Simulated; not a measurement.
# ZrCs2Cl6, a composed functional: a self-consistent calculation at fixed positions

Program: an electronic-structure code (development build), plane waves with its own PAW datasets. The cell is a slab in vacuum. It was generated, and needn't be a real material.

## Input

Lengths are in Å, energies in eV and positions fractional. Keys for the starting density, mixing and convergence are left out.

```yaml
crystal:
  lattice:
    - [7.219349, 0.0, 0.0]
    - [-3.56012, -6.117352, 0.0]
    - [0.0, 0.0, 20.0098038]
  atoms:
    - { symbol: Zr, position: [0.196425, 0.85791, 0.50342191] }
    - { symbol: Cs, position: [0.552452, 0.526911, 0.57520823] }
    - { symbol: Cs, position: [0.854198, 0.184487, 0.42479177] }
    - { symbol: Cl, position: [0.537677, 0.02606, 0.56955231] }
    - { symbol: Cl, position: [0.340451, 0.683634, 0.43478423] }
    - { symbol: Cl, position: [0.883354, 0.702399, 0.43209358] }
    - { symbol: Cl, position: [0.051934, 0.017302, 0.57253189] }
    - { symbol: Cl, position: [0.061886, 0.539002, 0.56944407] }
    - { symbol: Cl, position: [0.338626, 0.166016, 0.43186816] }
kpoints:
  mp_grid: { grid: [3, 3, 1], shift: [0.0, 0.0, 0.0] }
magnetization:
  spin_polarized: false
scf:
  occupations: { method: gaussian, width: 0.1288 }
  lower_state_search: "off"
hamiltonian:
  pseudopotentials: { kind: paw }
  xc: { exchange: r2scan, correlation: pbe }
efield:
  axis: 3
  dipole_correction: true
  amplitude: 0.102
basis:
  ecutwfc: 500
```

## Result

- Free energy: -22087.6365 eV per cell, -2454.1818 eV per atom (its zero depends on the PAW datasets)
- Energy extrapolated to zero smearing: -22087.6365 eV per cell
- Valence electrons: 72
- k-points at the start of the run: 5
- Spin: not polarised

Electrons near each atom are the smooth valence density's integral over a sphere (radii in Å: Zr 1.40, Cs 1.40, Cl 1.28). The spheres may overlap, only waves up to 11 Å⁻¹ are summed, and the values aren't ionic charges.

| Atom | Electrons |
|---|---|
| Zr 1 | 10.16 |
| Cs 2 | 6.70 |
| Cs 3 | 6.69 |
| Cl 4 | 6.29 |
| Cl 5 | 6.33 |
| Cl 6 | 6.32 |
| Cl 7 | 6.34 |
| Cl 8 | 6.34 |
| Cl 9 | 6.34 |

Long-wave Fourier components of the smooth valence density, as its integral over the cell times exp(-iG·r), in electrons:

| h k l | d, Å | Re | Im |
|---|---|---|---|
| 0 0 1 | 20.010 | -64.9 | 0.63 |
| 0 0 2 | 10.005 | 46.2 | -0.98 |
| 0 0 3 | 6.670 | -22.1 | 0.92 |
| 1 0 0 | 6.240 | 4.42 | -10.8 |
| 1 -1 0 | 6.196 | -5.92 | -9.28 |
| 0 1 0 | 6.117 | 7.11 | 8.50 |
| 1 0 1 | 5.957 | -3.92 | 9.29 |
| 1 0 -1 | 5.957 | -4.48 | 12.0 |
| 1 -1 1 | 5.918 | 6.59 | 9.86 |
| 1 -1 -1 | 5.918 | 5.12 | 8.28 |
| 0 1 1 | 5.850 | -7.66 | -9.17 |
| 0 1 -1 | 5.850 | -6.09 | -7.66 |
| 1 0 2 | 5.294 | 3.21 | -8.03 |
| 1 0 -2 | 5.294 | 3.98 | -12.1 |

This state isn't known to be the ground state.
